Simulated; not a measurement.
# Si4Y2N2Ba4H2, a composed functional: a self-consistent calculation at fixed positions

Program: an electronic-structure code (development build), plane waves with its own PAW datasets. The cell is a stack of two films. It was generated, and needn't be a real material.

## Input

Lengths are in Å, energies in eV and positions fractional. Keys for the starting density, mixing and convergence are left out.

```yaml
crystal:
  lattice:
    - [3.97865, 0.002794, -0.011829]
    - [-1.986906, 3.422881, 0.006466]
    - [-0.068176, 0.003672, 22.806975]
  atoms:
    - { symbol: Si, position: [0.345189, 0.949682, 0.04336] }
    - { symbol: Si, position: [0.386596, 0.037295, 0.215643] }
    - { symbol: Si, position: [0.728268, 0.679615, 0.04659] }
    - { symbol: Si, position: [0.697803, 0.609278, 0.220487] }
    - { symbol: "Y", position: [0.058126, 0.392787, 0.127618] }
    - { symbol: "Y", position: [0.090367, 0.361329, 0.307485] }
    - { symbol: "N", position: [0.629006, 0.171073, 0.574701] }
    - { symbol: "N", position: [0.303064, 0.468924, 0.891954] }
    - { symbol: Ba, position: [0.285855, 0.471461, 0.64917] }
    - { symbol: Ba, position: [0.986592, 0.872782, 0.962677] }
    - { symbol: Ba, position: [0.98926, 0.839203, 0.501369] }
    - { symbol: Ba, position: [0.626023, 0.161658, 0.815115] }
    - { symbol: H, position: [0.321159, 0.528449, 0.424023] }
    - { symbol: H, position: [0.015517, 0.856356, 0.728793] }
kpoints:
  mp_grid: { grid: [5, 5, 1], shift: [0.0, 0.0, 0.5] }
magnetization:
  spin_polarized: false
scf:
  occupations: { method: fermi_dirac, width: 0.0295 }
  lower_state_search: "off"
hamiltonian:
  pseudopotentials: { kind: paw }
  xc: { exchange: r2scan, correlation: pbe }
basis:
  ecutwfc: 500
```

## Result

- Free energy: -34928.7819 eV per cell, -2494.9130 eV per atom (its zero depends on the PAW datasets)
- Energy extrapolated to zero smearing: -34928.7725 eV per cell
- Valence electrons: 90
- k-points at the start of the run: 13
- Spin: not polarised

Electrons near each atom are the smooth valence density's integral over a sphere (radii in Å: Si 1.40, Y 1.40, N 1.02, Ba 1.40, H 0.66). The spheres may overlap, only waves up to 11 Å⁻¹ are summed, and the values aren't ionic charges.

| Atom | Electrons |
|---|---|
| Si 1 | 4.33 |
| Si 2 | 3.89 |
| Si 3 | 4.49 |
| Si 4 | 3.91 |
| Y 5 | 9.00 |
| Y 6 | 8.78 |
| N 7 | 4.63 |
| N 8 | 4.58 |
| Ba 9 | 7.40 |
| Ba 10 | 8.00 |
| Ba 11 | 7.39 |
| Ba 12 | 7.38 |
| H 13 | 0.60 |
| H 14 | 0.62 |

Long-wave Fourier components of the smooth valence density, as its integral over the cell times exp(-iG·r), in electrons:

| h k l | d, Å | Re | Im |
|---|---|---|---|
| 0 0 1 | 22.807 | 9.04 | -2.65 |
| 0 0 2 | 11.403 | 3.43 | -7.07 |
| 0 0 3 | 7.602 | -2.67 | 11.5 |
| 0 0 4 | 5.702 | -1.34 | -7.73 |
| 0 0 5 | 4.561 | -6.80 | -0.45 |
| 0 0 6 | 3.801 | 7.75 | 10.6 |
| 1 0 0 | 3.442 | 8.95 | -6.94 |
| 1 -1 0 | 3.438 | -1.04 | 6.72 |
| 0 1 0 | 3.424 | -6.40 | -6.82 |
| 1 0 -1 | 3.406 | 4.49 | 9.07 |
| 1 -1 -1 | 3.402 | -3.59 | 0.08 |
| 1 0 1 | 3.401 | -1.05 | -11.3 |
| 1 -1 1 | 3.397 | 5.72 | 1.40 |
| 0 1 1 | 3.386 | -2.20 | 6.85 |

This state isn't known to be the ground state.
